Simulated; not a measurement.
# ScIr3Si, a composed functional: a self-consistent calculation at fixed positions

Program: an electronic-structure code (development build), plane waves with its own PAW datasets. The cell is a known structure type with other elements put in, at an estimated volume. It was generated, and needn't be a real material.

## Input

Lengths are in Å, energies in eV and positions fractional. Keys for the starting density, mixing and convergence are left out.

```yaml
crystal:
  lattice:
    - [4.282386, 0.0, 0.0]
    - [0.0, 4.282386, 0.0]
    - [0.0, 0.0, 4.282386]
  atoms:
    - { symbol: Sc, position: [0.0, 0.0, 0.0] }
    - { symbol: Ir, position: [0.0, 0.5, 0.5] }
    - { symbol: Ir, position: [0.5, 0.0, 0.5] }
    - { symbol: Ir, position: [0.5, 0.5, 0.0] }
    - { symbol: Si, position: [0.5, 0.5, 0.5] }
kpoints:
  mp_grid: { grid: [4, 4, 4], shift: [0.5, 0.5, 0.5] }
magnetization:
  spin_polarized: false
scf:
  occupations: { method: fermi_dirac }
  lower_state_search: "off"
hamiltonian:
  pseudopotentials: { kind: paw }
  xc: { exchange: { rpbe: 0.13, b88: 0.87 }, correlation: pbesol }
basis:
  ecutwfc: 420
```

## Result

- Free energy: -38745.3208 eV per cell, -7749.0642 eV per atom (its zero depends on the PAW datasets)
- Energy extrapolated to zero smearing: -38745.3052 eV per cell
- Valence electrons: 66
- k-points at the start of the run: 4
- Spin: not polarised

Electrons near each atom are the smooth valence density's integral over a sphere (radii in Å: Sc 1.40, Ir 1.40, Si 1.40). The spheres may overlap, only waves up to 11 Å⁻¹ are summed, and the values aren't ionic charges.

| Atom | Electrons |
|---|---|
| Sc 1 | 9.42 |
| Ir 2 | 16.33 |
| Ir 3 | 16.33 |
| Ir 4 | 16.33 |
| Si 5 | 6.39 |

Long-wave Fourier components of the smooth valence density, as its integral over the cell times exp(-iG·r), in electrons:

| h k l | d, Å | Re | Im |
|---|---|---|---|
| 0 0 1 | 4.282 | -7.09 | 0.00 |
| 0 1 0 | 4.282 | -7.09 | 0.00 |
| 1 0 0 | 4.282 | -7.09 | 0.00 |
| 0 1 1 | 3.028 | -2.66 | 0.00 |
| 0 1 -1 | 3.028 | -2.66 | 0.00 |
| 1 0 1 | 3.028 | -2.66 | 0.00 |
| 1 0 -1 | 3.028 | -2.66 | 0.00 |
| 1 1 0 | 3.028 | -2.66 | 0.00 |
| 1 -1 0 | 3.028 | -2.66 | 0.00 |
| 1 1 1 | 2.472 | 28.5 | 0.00 |
| 1 1 -1 | 2.472 | 28.5 | 0.00 |
| 1 -1 1 | 2.472 | 28.5 | 0.00 |
| 1 -1 -1 | 2.472 | 28.5 | 0.00 |
| 0 0 2 | 2.141 | 23.9 | 0.00 |

This state isn't known to be the ground state.
